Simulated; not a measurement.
# Fe3, PBE: a self-consistent calculation at fixed positions

Program: an electronic-structure code (development build), plane waves with its own PAW datasets. The cell is a known structure type with other elements put in, at an estimated volume. It was generated, and needn't be a real material.

## Input

Lengths are in Å, energies in eV and positions fractional. Keys for the starting density, mixing and convergence are left out.

```yaml
crystal:
  lattice:
    - [2.6173707, 0.0, 0.0]
    - [-1.30868535, 2.26670952, 0.0]
    - [0.0, 0.0, 6.41109249]
  atoms:
    - { symbol: Fe, position: [0.0, 0.0, 0.0], spin: 2.86, spin_axis: [0.01231, 0.66983, 0.74241] }
    - { symbol: Fe, position: [0.333333333, 0.666666667, 0.333333333], spin: 2.86, spin_axis: [0.76578, 0.60193, 0.22642] }
    - { symbol: Fe, position: [0.666666667, 0.333333333, 0.666666667], spin: 2.86, spin_axis: [-0.85732, -0.51359, 0.03508] }
kpoints:
  mp_grid: { grid: [8, 8, 3], shift: [0.0, 0.0, 0.0] }
magnetization:
  noncollinear: true
  spin_orbit: false
scf:
  occupations: { method: fermi_dirac }
hamiltonian:
  pseudopotentials: { kind: paw }
  xc: pbe
basis:
  ecutwfc: 420
```

## Result

The moments were held by a constraint that the input above leaves out: spin_locking {"lock_directions": true}.

- Free energy: -13440.8075 eV per cell, -4480.2692 eV per atom (its zero depends on the PAW datasets)
- Energy extrapolated to zero smearing: -13440.7339 eV per cell
- Valence electrons: 48
- k-points at the start of the run: 45
- Spin: spinor wavefunctions
- Total spin moment of the cell: about (-0.1, 1.8, 2.4) μB

Electrons near each atom are the smooth valence density's integral over a sphere (radii in Å: Fe 1.40). The spheres may overlap, only waves up to 11 Å⁻¹ are summed, and the values aren't ionic charges. The spin moments are the program's own, under a smooth weight round each atom that overlaps its neighbours', so an atom can show some of a neighbour's spin and they needn't add up to the total.

| Atom | Electrons | Spin moment (x, y, z), μB |
|---|---|---|
| Fe 1 | 15.71 | 0.03, 1.54, 1.71 |
| Fe 2 | 15.71 | 1.73, 1.36, 0.52 |
| Fe 3 | 15.71 | -1.86, -1.11, 0.08 |

Long-wave Fourier components of the smooth valence density, as its integral over the cell times exp(-iG·r), in electrons:

| h k l | d, Å | Re | Im |
|---|---|---|---|
| 0 1 1 | 2.137 | 26.6 | 0.00 |
| 1 0 -1 | 2.137 | 26.6 | 0.00 |
| 1 -1 1 | 2.137 | 26.6 | 0.00 |
| 0 0 3 | 2.137 | 26.7 | 0.00 |
| 0 1 -2 | 1.851 | 23.1 | 0.00 |
| 1 0 2 | 1.851 | 23.1 | 0.00 |
| 1 -1 -2 | 1.851 | 23.1 | 0.00 |
| 0 0 4 | 1.603 | -0.02 | 0.02 |
| 2 -1 0 | 1.309 | 14.3 | 0.00 |
| 1 1 0 | 1.309 | 14.3 | 0.00 |
| 1 -2 0 | 1.309 | 14.3 | 0.00 |
| 0 1 4 | 1.309 | 14.3 | 0.00 |
| 1 0 -4 | 1.309 | 14.3 | 0.00 |
| 1 -1 4 | 1.309 | 14.3 | 0.00 |
